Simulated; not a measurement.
# K6B2P4, a composed functional: a self-consistent calculation at fixed positions

Program: an electronic-structure code (development build), plane waves with its own PAW datasets. The cell matches entry 8103458 of the Crystallography Open Database, at 0.993 times its volume per atom.

## Input

Lengths are in Å, energies in eV and positions fractional. Keys for the starting density, mixing and convergence are left out.

```yaml
crystal:
  lattice:
    - [4.669497, 4.436072, 0.0]
    - [4.669497, -4.436072, 0.0]
    - [3.219838, 0.0, -8.39453]
  atoms:
    - { symbol: K, position: [0.15584, 0.25552, 0.51826] }
    - { symbol: K, position: [0.74448, 0.84416, 0.98174] }
    - { symbol: K, position: [0.84416, 0.74448, 0.48174] }
    - { symbol: K, position: [0.25552, 0.15584, 0.01826] }
    - { symbol: B, position: [0.71851, 0.28149, 0.75] }
    - { symbol: B, position: [0.28149, 0.71851, 0.25] }
    - { symbol: K, position: [0.34576, 0.65424, 0.75] }
    - { symbol: K, position: [0.65424, 0.34576, 0.25] }
    - { symbol: P, position: [0.59556, 0.15006, 0.64501] }
    - { symbol: P, position: [0.84994, 0.40444, 0.85499] }
    - { symbol: P, position: [0.40444, 0.84994, 0.35499] }
    - { symbol: P, position: [0.15006, 0.59556, 0.14501] }
kpoints:
  mp_grid: { grid: [3, 3, 2], shift: [0.0, 0.0, 0.5] }
magnetization:
  spin_polarized: false
scf:
  occupations: { method: gaussian, width: 0.1318 }
  lower_state_search: "off"
hamiltonian:
  pseudopotentials: { kind: paw }
  xc: { exchange: b88, correlation: lyp }
basis:
  ecutwfc: 420
```

## Result

- Free energy: -12619.0386 eV per cell, -1051.5865 eV per atom (its zero depends on the PAW datasets)
- Energy extrapolated to zero smearing: -12619.0386 eV per cell
- Valence electrons: 80
- k-points at the start of the run: 6
- Spin: not polarised

Electrons near each atom are the smooth valence density's integral over a sphere (radii in Å: K 1.40, B 1.15, P 1.39). The spheres may overlap, only waves up to 11 Å⁻¹ are summed, and the values aren't ionic charges.

| Atom | Electrons |
|---|---|
| K 1 | 7.84 |
| K 2 | 7.84 |
| K 3 | 7.84 |
| K 4 | 7.84 |
| B 5 | 3.14 |
| B 6 | 3.14 |
| K 7 | 7.83 |
| K 8 | 7.83 |
| P 9 | 4.72 |
| P 10 | 4.72 |
| P 11 | 4.72 |
| P 12 | 4.72 |

Long-wave Fourier components of the smooth valence density, as the integral over the cell of the density times exp(-iG·r), in electrons:

| h k l | d, Å | Re | Im |
|---|---|---|---|
| 0 1 0 | 6.219 | -3.70 | 0.00 |
| 1 0 0 | 6.219 | -3.70 | 0.00 |
| 0 1 1 | 5.748 | 3.46 | 0.00 |
| 1 0 1 | 5.748 | -3.46 | 0.00 |
| 0 1 -1 | 4.480 | 1.03 | 0.00 |
| 1 0 -1 | 4.480 | -1.03 | 0.00 |
| 1 -1 0 | 4.436 | 0.09 | 0.00 |
| 1 1 0 | 4.360 | -5.43 | 0.00 |
| 0 0 2 | 4.197 | 4.99 | 0.00 |
| 0 1 2 | 3.982 | 7.88 | 0.00 |
| 1 0 2 | 3.982 | 7.88 | 0.00 |
| 1 -1 1 | 3.922 | -8.67 | 0.00 |
| 1 -1 -1 | 3.922 | 8.67 | 0.00 |
| 1 1 2 | 3.773 | -27.2 | 0.00 |

This state isn't known to be the ground state.
